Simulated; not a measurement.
# AgNd, PBE: a self-consistent calculation at fixed positions

Program: an electronic-structure code (development build), plane waves with its own PAW datasets. The cell is a known structure type with other elements put in, then strained and with its atoms displaced. It was generated, and needn't be a real material.

## Input

Lengths are in Å, energies in eV and positions fractional. Keys for the starting density, mixing and convergence are left out.

```yaml
crystal:
  lattice:
    - [3.814879, 0.0375, 0.057027]
    - [0.0375, 3.902422, 0.011753]
    - [0.057027, 0.011753, 3.988811]
  atoms:
    - { symbol: Ag, position: [0.473647, 0.534265, 0.50086] }
    - { symbol: Nd, position: [0.019289, 0.989952, 0.997786] }
kpoints:
  mp_grid: { grid: [5, 5, 5], shift: [0.0, 0.5, 0.0] }
magnetization:
  spin_polarized: false
scf:
  occupations: { method: fermi_dirac }
  lower_state_search: "off"
hamiltonian:
  pseudopotentials: { kind: paw }
  xc: pbe
basis:
  ecutwfc: 420
```

## Result

- Free energy: -14920.1710 eV per cell, -7460.0855 eV per atom (its zero depends on the PAW datasets)
- Energy extrapolated to zero smearing: -14919.8245 eV per cell
- Valence electrons: 33
- k-points at the start of the run: 63
- Spin: not polarised

Electrons near each atom are the smooth valence density's integral over a sphere (radii in Å: Ag 1.40, Nd 1.40). The spheres may overlap, only waves up to 11 Å⁻¹ are summed, and the values aren't ionic charges.

| Atom | Electrons |
|---|---|
| Ag 1 | 18.01 |
| Nd 2 | 11.44 |

Long-wave Fourier components of the smooth valence density, as its integral over the cell times exp(-iG·r), in electrons:

| h k l | d, Å | Re | Im |
|---|---|---|---|
| 0 0 1 | 3.987 | -6.25 | 0.20 |
| 0 1 0 | 3.902 | -5.94 | 3.72 |
| 1 0 0 | 3.813 | -6.13 | -3.44 |
| 1 0 1 | 2.797 | 17.7 | 1.27 |
| 0 1 1 | 2.796 | 17.6 | -2.16 |
| 0 1 -1 | 2.781 | 17.5 | -2.19 |
| 1 1 0 | 2.754 | 17.6 | -0.93 |
| 1 0 -1 | 2.717 | 17.2 | 1.21 |
| 1 -1 0 | 2.701 | 16.3 | 3.27 |
| 1 1 1 | 2.293 | -5.35 | 0.34 |
| 1 -1 1 | 2.254 | -4.70 | -4.26 |
| 1 1 -1 | 2.240 | -5.30 | 0.11 |
| 1 -1 -1 | 2.219 | -4.65 | -4.39 |
| 0 0 2 | 1.994 | 11.5 | 0.00 |

This state isn't known to be the ground state.
